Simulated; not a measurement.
# O2S2La2Cu2, PBE with spin-orbit coupling: a self-consistent calculation at fixed positions

Program: an electronic-structure code (development build), plane waves with its own PAW datasets. The cell is strained, with displaced atoms. It was generated, and needn't be a real material.

## Input

Lengths are in Å, energies in eV and positions fractional. Keys for the starting density, mixing and convergence are left out.

```yaml
crystal:
  lattice:
    - [3.990998, 0.020495, -0.00578]
    - [0.020495, 4.06673, 0.031815]
    - [-0.012318, 0.06781, 8.441089]
  atoms:
    - { symbol: O, position: [0.243424, 0.746169, 0.013448] }
    - { symbol: O, position: [0.776752, 0.271796, 0.009429] }
    - { symbol: S, position: [0.226342, 0.26175, 0.660764] }
    - { symbol: S, position: [0.77497, 0.764428, 0.341295] }
    - { symbol: La, position: [0.267491, 0.249649, 0.138883] }
    - { symbol: La, position: [0.798739, 0.734509, 0.857739] }
    - { symbol: Cu, position: [0.248253, 0.731327, 0.517785], spin: 1, spin_axis: [-0.00146, 0.00803, 0.99997] }
    - { symbol: Cu, position: [0.755552, 0.212405, 0.470233], spin: 1, spin_axis: [-0.00146, 0.00803, 0.99997] }
kpoints:
  mp_grid: { grid: [5, 5, 2], shift: [0.5, 0.0, 0.0] }
magnetization:
  noncollinear: true
  spin_orbit: true
scf:
  occupations: { method: fermi_dirac }
hamiltonian:
  pseudopotentials: { kind: paw_fr }
  xc: pbe
basis:
  ecutwfc: 420
```

## Result

- Free energy: -28711.6580 eV per cell, -3588.9573 eV per atom (its zero depends on the PAW datasets)
- Energy extrapolated to zero smearing: -28711.6580 eV per cell
- Valence electrons: 84
- k-points at the start of the run: 50
- Spin: spinor wavefunctions, with every site's spin moment under 0.01 μB

Electrons near each atom are the smooth valence density's integral over a sphere (radii in Å: O 0.95, S 1.32, La 1.40, Cu 1.40). The spheres may overlap, only waves up to 11 Å⁻¹ are summed, and the values aren't ionic charges.

| Atom | Electrons |
|---|---|
| O 1 | 5.76 |
| O 2 | 5.76 |
| S 3 | 5.42 |
| S 4 | 5.50 |
| La 5 | 8.40 |
| La 6 | 8.33 |
| Cu 7 | 18.57 |
| Cu 8 | 18.63 |

Long-wave Fourier components of the smooth valence density, as the integral over the cell of the density times exp(-iG·r), in electrons:

| h k l | d, Å | Re | Im |
|---|---|---|---|
| 0 0 1 | 8.440 | -18.3 | -2.06 |
| 0 0 2 | 4.220 | 35.9 | 0.80 |
| 0 1 0 | 4.066 | 0.55 | 0.32 |
| 1 0 0 | 3.991 | 4.16 | -0.35 |
| 0 1 1 | 3.686 | -9.86 | -2.41 |
| 0 1 -1 | 3.641 | 3.86 | 1.14 |
| 1 0 -1 | 3.612 | -1.92 | -1.68 |
| 1 0 1 | 3.604 | 2.74 | 1.41 |
| 0 1 2 | 2.952 | -2.93 | 2.58 |
| 0 1 -2 | 2.905 | 4.32 | -0.84 |
| 1 0 -2 | 2.904 | 21.5 | -2.32 |
| 1 0 2 | 2.895 | -19.3 | 0.86 |
| 1 1 0 | 2.863 | 24.6 | 5.27 |
| 1 -1 0 | 2.834 | -24.9 | 3.93 |

This state isn't known to be the ground state.
